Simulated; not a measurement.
# K2, PBE: a self-consistent calculation at fixed positions

Program: an electronic-structure code (development build), plane waves with its own PAW datasets. The cell is a known structure type with other elements put in, at an estimated volume. It was generated, and needn't be a real material.

## Input

Lengths are in Å, energies in eV and positions fractional. Keys for the starting density, mixing and convergence are left out.

```yaml
crystal:
  lattice:
    - [4.040301, 0.0, 0.0]
    - [-2.02015, 3.499006, 0.0]
    - [0.0, 0.0, 6.413457]
  atoms:
    - { symbol: K, position: [0.3333, 0.6667, 0.25] }
    - { symbol: K, position: [0.6666, 0.3333, 0.75] }
kpoints:
  mp_grid: { grid: [5, 5, 3], shift: [0.0, 0.0, 0.0] }
magnetization:
  spin_polarized: false
scf:
  occupations: { method: gaussian, width: 0.149 }
  lower_state_search: "off"
hamiltonian:
  pseudopotentials: { kind: paw }
  xc: pbe
basis:
  ecutwfc: 420
```

## Result

- Free energy: -3075.0962 eV per cell, -1537.5481 eV per atom (its zero depends on the PAW datasets)
- Energy extrapolated to zero smearing: -3075.0895 eV per cell
- Valence electrons: 18
- k-points at the start of the run: 18
- Spin: not polarised

Electrons near each atom are the smooth valence density's integral over a sphere (radii in Å: K 1.40). The spheres may overlap, only waves up to 11 Å⁻¹ are summed, and the values aren't ionic charges.

| Atom | Electrons |
|---|---|
| K 1 | 7.85 |
| K 2 | 7.85 |

Long-wave Fourier components of the smooth valence density, as its integral over the cell times exp(-iG·r), in electrons:

| h k l | d, Å | Re | Im |
|---|---|---|---|
| 0 1 0 | 3.499 | -5.62 | 0.00 |
| 1 -1 0 | 3.499 | -5.62 | 0.00 |
| 1 0 0 | 3.499 | -5.62 | 0.00 |
| 0 0 2 | 3.207 | -10.6 | 0.00 |
| 0 1 1 | 3.072 | 8.88 | 0.00 |
| 0 1 -1 | 3.072 | -8.88 | 0.00 |
| 1 0 1 | 3.072 | -8.88 | 0.00 |
| 1 0 -1 | 3.072 | 8.88 | 0.00 |
| 1 -1 1 | 3.072 | 8.88 | 0.00 |
| 1 -1 -1 | 3.072 | -8.88 | 0.00 |
| 0 1 2 | 2.364 | 3.88 | 0.00 |
| 0 1 -2 | 2.364 | 3.88 | 0.00 |
| 1 0 2 | 2.364 | 3.89 | 0.00 |
| 1 0 -2 | 2.364 | 3.89 | 0.00 |

This state isn't known to be the ground state.
